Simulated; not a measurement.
# Pb2Sb2Ba, PBE: a self-consistent calculation at fixed positions

Program: an electronic-structure code (development build), plane waves with its own PAW datasets. The cell is a known structure type with other elements put in, then strained and with its atoms displaced. It was generated, and needn't be a real material.

## Input

Lengths are in Å, energies in eV and positions fractional. Keys for the starting density, mixing and convergence are left out.

```yaml
crystal:
  lattice:
    - [2.594171, 4.413633, -0.021547]
    - [-2.556453, 4.391857, -0.072063]
    - [0.085783, -0.091776, 8.755456]
  atoms:
    - { symbol: Pb, position: [0.335317, 0.334427, 0.627536] }
    - { symbol: Pb, position: [0.663003, 0.669036, 0.373031] }
    - { symbol: Sb, position: [0.326825, 0.323056, 0.268181] }
    - { symbol: Sb, position: [0.674188, 0.666934, 0.727597] }
    - { symbol: Ba, position: [0.991736, 0.019817, 0.002849] }
kpoints:
  mp_grid: { grid: [4, 4, 2], shift: [0.5, 0.0, 0.0] }
magnetization:
  spin_polarized: false
scf:
  occupations: { method: gaussian, width: 0.1683 }
  lower_state_search: "off"
hamiltonian:
  pseudopotentials: { kind: paw }
  xc: pbe
basis:
  ecutwfc: 420
```

## Result

- Free energy: -42732.9534 eV per cell, -8546.5907 eV per atom (its zero depends on the PAW datasets)
- Energy extrapolated to zero smearing: -42732.9454 eV per cell
- Valence electrons: 68
- k-points at the start of the run: 16
- Spin: not polarised

Electrons near each atom are the smooth valence density's integral over a sphere (radii in Å: Pb 1.40, Sb 1.40, Ba 1.40). The spheres may overlap, only waves up to 11 Å⁻¹ are summed, and the values aren't ionic charges.

| Atom | Electrons |
|---|---|
| Pb 1 | 12.00 |
| Pb 2 | 12.00 |
| Sb 3 | 13.12 |
| Sb 4 | 13.12 |
| Ba 5 | 7.31 |

Long-wave Fourier components of the smooth valence density, as its integral over the cell times exp(-iG·r), in electrons:

| h k l | d, Å | Re | Im |
|---|---|---|---|
| 0 0 1 | 8.753 | -12.9 | -0.17 |
| 1 0 0 | 4.462 | -15.5 | 0.28 |
| 0 1 0 | 4.428 | -15.3 | -0.95 |
| 1 1 0 | 4.402 | -17.2 | -0.73 |
| 0 0 2 | 4.376 | -17.2 | -0.79 |
| 0 1 -1 | 3.996 | 20.2 | -0.13 |
| 1 0 1 | 3.986 | 5.65 | 0.06 |
| 1 1 -1 | 3.966 | 7.13 | -0.59 |
| 1 0 -1 | 3.965 | 20.6 | -0.02 |
| 0 1 1 | 3.908 | 5.54 | -1.72 |
| 1 1 1 | 3.900 | 18.7 | 0.39 |
| 0 1 -2 | 3.157 | 21.9 | -0.40 |
| 1 1 -2 | 3.137 | 4.10 | -0.08 |
| 1 0 2 | 3.134 | 2.78 | 0.32 |

This state isn't known to be the ground state.
